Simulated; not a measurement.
# O6Hg2Na4B2, r2SCAN: a self-consistent calculation at fixed positions

Program: an electronic-structure code (development build), plane waves with its own PAW datasets. The cell is a known structure type with other elements put in, at an estimated volume. It was generated, and needn't be a real material.

## Input

Lengths are in Å, energies in eV and positions fractional. Keys for the starting density, mixing and convergence are left out.

```yaml
crystal:
  lattice:
    - [5.765217, 0.0, 0.0]
    - [0.0, 5.339382, 0.0]
    - [0.0, 0.0, 5.216238]
  atoms:
    - { symbol: O, position: [0.25, 0.9589, 0.6551] }
    - { symbol: O, position: [0.25, 0.5411, 0.6551] }
    - { symbol: O, position: [0.75, 0.0411, 0.3449] }
    - { symbol: O, position: [0.75, 0.4589, 0.3449] }
    - { symbol: Hg, position: [0.75, 0.75, 0.887] }
    - { symbol: Hg, position: [0.25, 0.25, 0.113] }
    - { symbol: O, position: [0.25, 0.75, 0.034] }
    - { symbol: O, position: [0.75, 0.25, 0.966] }
    - { symbol: Na, position: [0.4818, 0.75, 0.3632] }
    - { symbol: Na, position: [0.0182, 0.75, 0.3632] }
    - { symbol: Na, position: [0.9818, 0.25, 0.6368] }
    - { symbol: Na, position: [0.5182, 0.25, 0.6368] }
    - { symbol: B, position: [0.25, 0.75, 0.787] }
    - { symbol: B, position: [0.75, 0.25, 0.213] }
kpoints:
  mp_grid: { grid: [3, 4, 4], shift: [0.5, 0.5, 0.5] }
magnetization:
  spin_polarized: false
scf:
  occupations: { method: fermi_dirac }
  lower_state_search: "off"
hamiltonian:
  pseudopotentials: { kind: paw }
  xc: r2scan
basis:
  ecutwfc: 500
```

## Result

- Free energy: -37340.6307 eV per cell, -2667.1879 eV per atom (its zero depends on the PAW datasets)
- Energy extrapolated to zero smearing: -37340.5684 eV per cell
- Valence electrons: 118
- k-points at the start of the run: 8
- Spin: not polarised

Electrons near each atom are the smooth valence density's integral over a sphere (radii in Å: O 0.95, Hg 1.40, Na 1.40, B 1.15). The spheres may overlap, only waves up to 11 Å⁻¹ are summed, and the values aren't ionic charges.

| Atom | Electrons |
|---|---|
| O 1 | 5.97 |
| O 2 | 5.97 |
| O 3 | 5.97 |
| O 4 | 5.97 |
| Hg 5 | 18.45 |
| Hg 6 | 18.45 |
| O 7 | 5.91 |
| O 8 | 5.91 |
| Na 9 | 8.73 |
| Na 10 | 8.73 |
| Na 11 | 8.73 |
| Na 12 | 8.73 |
| B 13 | 6.44 |
| B 14 | 6.44 |

Long-wave Fourier components of the smooth valence density, as its integral over the cell times exp(-iG·r), in electrons:

| h k l | d, Å | Re | Im |
|---|---|---|---|
| 0 0 1 | 5.216 | 4.03 | 0.00 |
| 1 1 0 | 3.917 | -7.53 | 0.00 |
| 1 -1 0 | 3.917 | 7.53 | 0.00 |
| 1 0 1 | 3.868 | -3.65 | 0.00 |
| 1 0 -1 | 3.868 | 3.65 | 0.00 |
| 0 1 1 | 3.731 | -2.17 | 0.00 |
| 0 1 -1 | 3.731 | 2.17 | 0.00 |
| 1 1 1 | 3.132 | -14.7 | 0.00 |
| 1 1 -1 | 3.132 | -14.7 | 0.00 |
| 1 -1 1 | 3.132 | 14.7 | 0.00 |
| 1 -1 -1 | 3.132 | 14.7 | 0.00 |
| 2 0 0 | 2.883 | -27.7 | 0.00 |
| 0 2 0 | 2.670 | -43.5 | 0.00 |
| 0 0 2 | 2.608 | -0.80 | 0.00 |

This state isn't known to be the ground state.
